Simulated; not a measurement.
# F4Se2, r2SCAN: a self-consistent calculation at fixed positions

Program: an electronic-structure code (development build), plane waves with its own PAW datasets. The cell is a known structure type with other elements put in, at an estimated volume. It was generated, and needn't be a real material.

## Input

Lengths are in Å, energies in eV and positions fractional. Keys for the starting density, mixing and convergence are left out.

```yaml
crystal:
  lattice:
    - [3.096944, 0.0, 0.0]
    - [0.0, 3.096944, 0.0]
    - [0.0, 0.0, 9.021971]
  atoms:
    - { symbol: F, position: [0.25, 0.25, 0.7553] }
    - { symbol: F, position: [0.75, 0.75, 0.2447] }
    - { symbol: Se, position: [0.25, 0.25, 0.3665] }
    - { symbol: Se, position: [0.75, 0.75, 0.6335] }
    - { symbol: F, position: [0.25, 0.25, 0.0776] }
    - { symbol: F, position: [0.75, 0.75, 0.9224] }
kpoints:
  mp_grid: { grid: [6, 6, 2], shift: [0.0, 0.0, 0.0] }
magnetization:
  spin_polarized: false
scf:
  occupations: { method: fermi_dirac, width: 0.0462 }
  lower_state_search: "off"
hamiltonian:
  pseudopotentials: { kind: paw }
  xc: r2scan
basis:
  ecutwfc: 500
```

## Result

- Free energy: -14181.9033 eV per cell, -2363.6506 eV per atom (its zero depends on the PAW datasets)
- Energy extrapolated to zero smearing: -14181.8745 eV per cell
- Valence electrons: 60
- k-points at the start of the run: 20
- Spin: not polarised

Electrons near each atom are the smooth valence density's integral over a sphere (radii in Å: F 0.96, Se 1.40). The spheres may overlap, only waves up to 11 Å⁻¹ are summed, and the values aren't ionic charges.

| Atom | Electrons |
|---|---|
| F 1 | 6.54 |
| F 2 | 6.54 |
| Se 3 | 14.39 |
| Se 4 | 14.39 |
| F 5 | 6.37 |
| F 6 | 6.37 |

Long-wave Fourier components of the smooth valence density, as its integral over the cell times exp(-iG·r), in electrons:

| h k l | d, Å | Re | Im |
|---|---|---|---|
| 0 0 1 | 9.022 | -7.46 | 0.00 |
| 0 0 2 | 4.511 | -7.98 | 0.00 |
| 0 0 3 | 3.007 | 17.2 | 0.00 |
| 0 1 1 | 2.929 | -9.85 | 0.00 |
| 0 1 -1 | 2.929 | 9.85 | 0.00 |
| 1 0 1 | 2.929 | -9.85 | 0.00 |
| 1 0 -1 | 2.929 | 9.85 | 0.00 |
| 0 1 2 | 2.553 | 11.6 | 0.00 |
| 0 1 -2 | 2.553 | -11.6 | 0.00 |
| 1 0 2 | 2.553 | 11.6 | 0.00 |
| 1 0 -2 | 2.553 | -11.6 | 0.00 |
| 0 0 4 | 2.256 | -11.6 | 0.00 |
| 1 1 0 | 2.190 | -33.9 | 0.00 |
| 1 -1 0 | 2.190 | 33.9 | 0.00 |

This state isn't known to be the ground state.
